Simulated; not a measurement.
# Bi4Cl4Se4, a composed functional: a self-consistent calculation at fixed positions

Program: an electronic-structure code (development build), plane waves with its own PAW datasets. The cell is a known structure type with other elements put in, at an estimated volume, with no exact symmetry. It was generated, and needn't be a real material.

## Input

Lengths are in Å, energies in eV and positions fractional. Keys for the starting density, mixing and convergence are left out.

```yaml
crystal:
  lattice:
    - [7.83646855, 0.10306016, -0.03572375]
    - [0.13210451, 10.07434909, -0.10434431]
    - [-0.01855779, -0.04228741, 4.12523316]
  atoms:
    - { symbol: Bi, position: [0.107582, 0.133708, 0.192722] }
    - { symbol: Bi, position: [0.862664, 0.840616, 0.686191] }
    - { symbol: Bi, position: [0.62669, 0.347124, 0.229118] }
    - { symbol: Bi, position: [0.403213, 0.617177, 0.857546] }
    - { symbol: Cl, position: [0.509701, 0.789798, 0.25355] }
    - { symbol: Cl, position: [0.481477, 0.196439, 0.774015] }
    - { symbol: Cl, position: [0.982716, 0.700562, 0.286951] }
    - { symbol: Cl, position: [0.02744, 0.269946, 0.658837] }
    - { symbol: Se, position: [0.793357, 0.068296, 0.233233] }
    - { symbol: Se, position: [0.258144, 0.967702, 0.710133] }
    - { symbol: Se, position: [0.237952, 0.453147, 0.232613] }
    - { symbol: Se, position: [0.712495, 0.57312, 0.700255] }
kpoints:
  mp_grid: { grid: [3, 2, 5], shift: [0.0, 0.0, 0.0] }
magnetization:
  spin_polarized: false
scf:
  occupations: { method: fermi_dirac, width: 0.0269 }
  lower_state_search: "off"
hamiltonian:
  pseudopotentials: { kind: paw }
  xc: { exchange: rpbe, correlation: lda }
basis:
  ecutwfc: 420
```

## Result

- Free energy: -76502.6743 eV per cell, -6375.2229 eV per atom (its zero depends on the PAW datasets)
- Energy extrapolated to zero smearing: -76502.6743 eV per cell
- Valence electrons: 152
- k-points at the start of the run: 16
- Spin: not polarised

Electrons near each atom are the smooth valence density's integral over a sphere (radii in Å: Bi 1.40, Cl 1.28, Se 1.40). The spheres may overlap, only waves up to 11 Å⁻¹ are summed, and the values aren't ionic charges.

| Atom | Electrons |
|---|---|
| Bi 1 | 12.84 |
| Bi 2 | 12.68 |
| Bi 3 | 12.57 |
| Bi 4 | 12.84 |
| Cl 5 | 6.30 |
| Cl 6 | 6.24 |
| Cl 7 | 6.36 |
| Cl 8 | 6.40 |
| Se 9 | 15.09 |
| Se 10 | 14.95 |
| Se 11 | 14.96 |
| Se 12 | 15.09 |

Long-wave Fourier components of the smooth valence density, as the integral over the cell of the density times exp(-iG·r), in electrons:

| h k l | d, Å | Re | Im |
|---|---|---|---|
| 0 1 0 | 10.070 | 0.09 | -1.75 |
| 1 0 0 | 7.834 | -0.40 | 1.83 |
| 1 1 0 | 6.263 | 16.2 | -4.65 |
| 1 -1 0 | 6.107 | 28.1 | 3.80 |
| 0 2 0 | 5.035 | 13.8 | -12.6 |
| 1 2 0 | 4.287 | 3.60 | -13.2 |
| 1 -2 0 | 4.186 | -7.50 | -10.7 |
| 0 0 1 | 4.125 | -0.20 | -3.76 |
| 2 0 0 | 3.917 | -25.1 | -0.37 |
| 0 1 -1 | 3.844 | 22.9 | -6.89 |
| 0 1 1 | 3.790 | -30.3 | -3.59 |
| 2 1 0 | 3.683 | -26.0 | 11.8 |
| 1 0 -1 | 3.663 | -8.79 | 0.94 |
| 1 0 1 | 3.637 | -7.16 | -16.4 |

This state isn't known to be the ground state.
